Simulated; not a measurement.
# O6Cu3LuBa2, a composed functional: a self-consistent calculation at fixed positions

Program: an electronic-structure code (development build), plane waves with its own PAW datasets. The cell matches entry 1534028 of the Crystallography Open Database, at 1.044 times its volume per atom.

## Input

Lengths are in Å, energies in eV and positions fractional. Keys for the starting density, mixing and convergence are left out.

```yaml
crystal:
  lattice:
    - [3.89609424, 0.0, 0.0]
    - [0.0, 3.89609424, 0.0]
    - [0.0, 0.0, 12.01428471]
  atoms:
    - { symbol: O, position: [0.0, 0.0, 0.1521] }
    - { symbol: O, position: [0.0, 0.0, 0.8479] }
    - { symbol: Cu, position: [0.0, 0.0, 0.3636] }
    - { symbol: Cu, position: [0.0, 0.0, 0.6364] }
    - { symbol: Lu, position: [0.5, 0.5, 0.5] }
    - { symbol: Ba, position: [0.5, 0.5, 0.1957] }
    - { symbol: Ba, position: [0.5, 0.5, 0.8043] }
    - { symbol: Cu, position: [0.0, 0.0, 0.0] }
    - { symbol: O, position: [0.0, 0.5, 0.3816] }
    - { symbol: O, position: [0.5, 0.0, 0.3816] }
    - { symbol: O, position: [0.0, 0.5, 0.6184] }
    - { symbol: O, position: [0.5, 0.0, 0.6184] }
kpoints:
  mp_grid: { grid: [5, 5, 2], shift: [0.5, 0.5, 0.5] }
magnetization:
  spin_polarized: false
scf:
  occupations: { method: fermi_dirac }
  lower_state_search: "off"
hamiltonian:
  pseudopotentials: { kind: paw }
  xc: { exchange: r2scan, correlation: pbesol }
basis:
  ecutwfc: 500
```

## Result

- Free energy: -50041.8917 eV per cell, -4170.1576 eV per atom (its zero depends on the PAW datasets)
- Energy extrapolated to zero smearing: -50041.8404 eV per cell
- Valence electrons: 138
- k-points at the start of the run: 6
- Spin: not polarised

Electrons near each atom are the smooth valence density's integral over a sphere (radii in Å: O 0.95, Cu 1.40, Lu 1.40, Ba 1.40). The spheres may overlap, only waves up to 11 Å⁻¹ are summed, and the values aren't ionic charges.

| Atom | Electrons |
|---|---|
| O 1 | 5.67 |
| O 2 | 5.67 |
| Cu 3 | 19.02 |
| Cu 4 | 19.02 |
| Lu 5 | 22.80 |
| Ba 6 | 7.37 |
| Ba 7 | 7.37 |
| Cu 8 | 19.05 |
| O 9 | 5.72 |
| O 10 | 5.72 |
| O 11 | 5.72 |
| O 12 | 5.72 |

Long-wave Fourier components of the smooth valence density, as its integral over the cell times exp(-iG·r), in electrons:

| h k l | d, Å | Re | Im |
|---|---|---|---|
| 0 0 1 | 12.014 | -34.4 | 0.00 |
| 0 0 2 | 6.007 | 21.4 | 0.00 |
| 0 0 3 | 4.005 | 17.1 | 0.00 |
| 0 1 0 | 3.896 | 28.8 | 0.00 |
| 1 0 0 | 3.896 | 28.8 | 0.00 |
| 0 1 1 | 3.706 | 17.1 | 0.00 |
| 0 1 -1 | 3.706 | 17.1 | 0.00 |
| 1 0 1 | 3.706 | 17.1 | 0.00 |
| 1 0 -1 | 3.706 | 17.1 | 0.00 |
| 0 1 2 | 3.269 | -4.23 | 0.00 |
| 0 1 -2 | 3.269 | -4.23 | 0.00 |
| 1 0 2 | 3.269 | -4.23 | 0.00 |
| 1 0 -2 | 3.269 | -4.23 | 0.00 |
| 0 0 4 | 3.004 | -19.7 | 0.00 |

This state isn't known to be the ground state.
